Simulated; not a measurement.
# O6N2Lu6, PBE: a self-consistent calculation at fixed positions

Program: an electronic-structure code (development build), plane waves with its own PAW datasets. The cell is a known structure type with other elements put in, then strained and with its atoms displaced. It was generated, and needn't be a real material.

## Input

Lengths are in Å, energies in eV and positions fractional. Keys for the starting density, mixing and convergence are left out.

```yaml
crystal:
  lattice:
    - [0.038754, 6.699125, -0.078429]
    - [6.640206, 0.038754, -0.025457]
    - [3.357801, 3.425385, -4.784426]
  atoms:
    - { symbol: O, position: [0.997194, 0.000461, 0.99887] }
    - { symbol: O, position: [0.501254, 0.499994, 0.001305] }
    - { symbol: O, position: [0.832501, 0.329829, 0.538768] }
    - { symbol: O, position: [0.331792, 0.634439, 0.536039] }
    - { symbol: O, position: [0.629816, 0.129305, 0.542621] }
    - { symbol: O, position: [0.128201, 0.827441, 0.539314] }
    - { symbol: "N", position: [0.293508, 0.796401, 0.411535] }
    - { symbol: "N", position: [0.794876, 0.29714, 0.411557] }
    - { symbol: Lu, position: [0.250423, 0.248877, 0.50232] }
    - { symbol: Lu, position: [0.745846, 0.748006, 0.50239] }
    - { symbol: Lu, position: [0.798783, 0.302628, 0.99914] }
    - { symbol: Lu, position: [0.300104, 0.20228, 0.996593] }
    - { symbol: Lu, position: [0.198984, 0.699761, 0.001561] }
    - { symbol: Lu, position: [0.700818, 0.806607, 0.997547] }
kpoints:
  mp_grid: { grid: [4, 4, 4], shift: [0.0, 0.5, 0.0] }
magnetization:
  spin_polarized: false
scf:
  occupations: { method: fermi_dirac }
  lower_state_search: "off"
hamiltonian:
  pseudopotentials: { kind: paw }
  xc: pbe
basis:
  ecutwfc: 420
```

## Result

- Free energy: -92555.5999 eV per cell, -6611.1143 eV per atom (its zero depends on the PAW datasets)
- Energy extrapolated to zero smearing: -92555.4280 eV per cell
- Valence electrons: 196
- k-points at the start of the run: 32
- Spin: not polarised

Electrons near each atom are the smooth valence density's integral over a sphere (radii in Å: O 0.95, N 1.02, Lu 1.40). The spheres may overlap, only waves up to 11 Å⁻¹ are summed, and the values aren't ionic charges.

| Atom | Electrons |
|---|---|
| O 1 | 5.67 |
| O 2 | 5.67 |
| O 3 | 6.33 |
| O 4 | 6.37 |
| O 5 | 6.32 |
| O 6 | 6.42 |
| N 7 | 7.42 |
| N 8 | 7.21 |
| Lu 9 | 22.97 |
| Lu 10 | 22.97 |
| Lu 11 | 22.92 |
| Lu 12 | 22.90 |
| Lu 13 | 22.91 |
| Lu 14 | 22.91 |

Long-wave Fourier components of the smooth valence density, as its integral over the cell times exp(-iG·r), in electrons:

| h k l | d, Å | Re | Im |
|---|---|---|---|
| 1 0 1 | 5.529 | 0.24 | 0.06 |
| 0 1 1 | 5.455 | 0.85 | 0.06 |
| 0 1 0 | 5.416 | 0.09 | -0.14 |
| 1 0 0 | 5.407 | -0.47 | 0.27 |
| 1 1 1 | 4.743 | 22.5 | 0.82 |
| 0 0 1 | 4.731 | 25.4 | 1.86 |
| 1 -1 0 | 4.688 | 22.1 | 0.33 |
| 1 1 2 | 3.387 | -16.4 | 0.81 |
| 1 -1 1 | 3.349 | -16.7 | 2.11 |
| 2 0 1 | 3.349 | -0.95 | -0.34 |
| 0 2 1 | 3.320 | 0.88 | 1.52 |
| 1 1 0 | 3.313 | -16.7 | -0.60 |
| 1 -1 -1 | 3.312 | -16.7 | -1.72 |
| 2 1 2 | 2.884 | 36.4 | -8.75 |

This state isn't known to be the ground state.
